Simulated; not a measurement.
# Tl2, PBE: a self-consistent calculation at fixed positions

Program: an electronic-structure code (development build), plane waves with its own PAW datasets. The cell is a known structure type with other elements put in, at an estimated volume. It was generated, and needn't be a real material.

## Input

Lengths are in Å, energies in eV and positions fractional. Keys for the starting density, mixing and convergence are left out.

```yaml
crystal:
  lattice:
    - [3.792738, 0.0, 0.0]
    - [-1.896369, 3.284608, 0.0]
    - [0.0, 0.0, 6.069992]
  atoms:
    - { symbol: Tl, position: [0.3333, 0.6667, 0.25] }
    - { symbol: Tl, position: [0.6666, 0.3333, 0.75] }
kpoints:
  mp_grid: { grid: [6, 6, 3], shift: [0.0, 0.0, 0.5] }
magnetization:
  spin_polarized: false
scf:
  occupations: { method: fermi_dirac, width: 0.0635 }
  lower_state_search: "off"
hamiltonian:
  pseudopotentials: { kind: paw }
  xc: pbe
basis:
  ecutwfc: 420
```

## Result

- Free energy: -22888.2109 eV per cell, -11444.1055 eV per atom (its zero depends on the PAW datasets)
- Energy extrapolated to zero smearing: -22888.2049 eV per cell
- Valence electrons: 26
- k-points at the start of the run: 26
- Spin: not polarised

Electrons near each atom are the smooth valence density's integral over a sphere (radii in Å: Tl 1.40). The spheres may overlap, only waves up to 11 Å⁻¹ are summed, and the values aren't ionic charges.

| Atom | Electrons |
|---|---|
| Tl 1 | 11.16 |
| Tl 2 | 11.16 |

Long-wave Fourier components of the smooth valence density, as its integral over the cell times exp(-iG·r), in electrons:

| h k l | d, Å | Re | Im |
|---|---|---|---|
| 0 1 0 | 3.285 | -7.55 | 0.00 |
| 1 0 0 | 3.285 | -7.55 | 0.00 |
| 1 -1 0 | 3.285 | -7.55 | 0.00 |
| 0 0 2 | 3.035 | -13.9 | 0.00 |
| 0 1 1 | 2.889 | 11.4 | 0.00 |
| 0 1 -1 | 2.889 | -11.4 | 0.00 |
| 1 0 1 | 2.889 | -11.4 | 0.00 |
| 1 0 -1 | 2.889 | 11.4 | 0.00 |
| 1 -1 1 | 2.889 | 11.4 | 0.00 |
| 1 -1 -1 | 2.889 | -11.4 | 0.00 |
| 0 1 2 | 2.229 | 4.65 | 0.00 |
| 0 1 -2 | 2.229 | 4.65 | 0.00 |
| 1 0 2 | 2.229 | 4.65 | 0.00 |
| 1 0 -2 | 2.229 | 4.65 | 0.00 |

This state isn't known to be the ground state.
